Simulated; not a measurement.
# Ir2Nb2O4, PBEsol: a self-consistent calculation at fixed positions

Program: an electronic-structure code (development build), plane waves with its own PAW datasets. The cell is a known structure type with other elements put in, at an estimated volume. It was generated, and needn't be a real material.

## Input

Lengths are in Å, energies in eV and positions fractional. Keys for the starting density, mixing and convergence are left out.

```yaml
crystal:
  lattice:
    - [1.4744232, 2.553775, 0.0]
    - [-1.4744232, 2.553775, 0.0]
    - [0.0, 0.0, 10.55870575]
  atoms:
    - { symbol: Ir, position: [0.0, 0.0, 0.0], spin: 1, spin_axis: [1.0, 0.0, 0.0] }
    - { symbol: Ir, position: [0.0, 0.0, 0.5], spin: 1, spin_axis: [-0.5, 0.86602, 0.0] }
    - { symbol: Nb, position: [0.3333, 0.3334, 0.75], spin: 1, spin_axis: [-0.49999, -0.86603, 0.0] }
    - { symbol: Nb, position: [0.6666, 0.6667, 0.25], spin: 1, spin_axis: [1.0, 1.0e-05, 0.0] }
    - { symbol: O, position: [0.3333, 0.3334, 0.1285] }
    - { symbol: O, position: [0.6666, 0.6667, 0.6285] }
    - { symbol: O, position: [0.3333, 0.3334, 0.3715] }
    - { symbol: O, position: [0.6667, 0.6667, 0.8715] }
kpoints:
  mp_grid: { grid: [7, 7, 2], shift: [0.0, 0.0, 0.5] }
magnetization:
  noncollinear: true
  spin_orbit: false
scf:
  occupations: { method: fermi_dirac, width: 0.019 }
hamiltonian:
  pseudopotentials: { kind: paw }
  xc: pbesol
basis:
  ecutwfc: 420
```

## Result

- Free energy: -34822.9505 eV per cell, -4352.8688 eV per atom (its zero depends on the PAW datasets)
- Energy extrapolated to zero smearing: -34822.9462 eV per cell
- Valence electrons: 84
- k-points at the start of the run: 49
- Spin: spinor wavefunctions
- Total spin moment of the cell: about (0.0, 0.0, 0.0) μB

Electrons near each atom are the smooth valence density's integral over a sphere (radii in Å: Ir 1.40, Nb 1.40, O 0.95). The spheres may overlap, only waves up to 11 Å⁻¹ are summed, and the values aren't ionic charges. The spin moments are the program's own, under a smooth weight round each atom that overlaps its neighbours', so an atom can show some of a neighbour's spin and they needn't add up to the total.

| Atom | Electrons | Spin moment (x, y, z), μB |
|---|---|---|
| Ir 1 | 16.25 | 0.32, -0.19, 0.00 |
| Ir 2 | 16.25 | -0.32, 0.19, 0.00 |
| Nb 3 | 11.93 | 0.00, 0.00, 0.00 |
| Nb 4 | 11.93 | 0.00, 0.00, 0.00 |
| O 5 | 5.81 | 0.08, -0.05, 0.00 |
| O 6 | 5.81 | -0.08, 0.05, 0.00 |
| O 7 | 5.81 | -0.08, 0.05, 0.00 |
| O 8 | 5.81 | 0.08, -0.05, 0.00 |

Long-wave Fourier components of the smooth valence density, as its integral over the cell times exp(-iG·r), in electrons:

| h k l | d, Å | Re | Im |
|---|---|---|---|
| 0 0 2 | 5.279 | 6.75 | 0.00 |
| 0 0 4 | 2.640 | 13.6 | 0.00 |
| 0 1 0 | 2.554 | 3.56 | 0.00 |
| 1 0 0 | 2.554 | 3.56 | 0.00 |
| 1 1 0 | 2.554 | 3.56 | 0.00 |
| 0 1 1 | 2.482 | -0.22 | 0.00 |
| 0 1 -1 | 2.482 | 0.22 | 0.00 |
| 1 0 1 | 2.482 | -0.22 | 0.00 |
| 1 0 -1 | 2.482 | 0.23 | 0.00 |
| 1 1 1 | 2.482 | 0.22 | 0.00 |
| 1 1 -1 | 2.482 | -0.23 | 0.00 |
| 0 1 2 | 2.299 | 19.5 | 0.00 |
| 0 1 -2 | 2.299 | 19.5 | 0.00 |
| 1 0 2 | 2.299 | 19.5 | 0.00 |

This state isn't known to be the ground state.
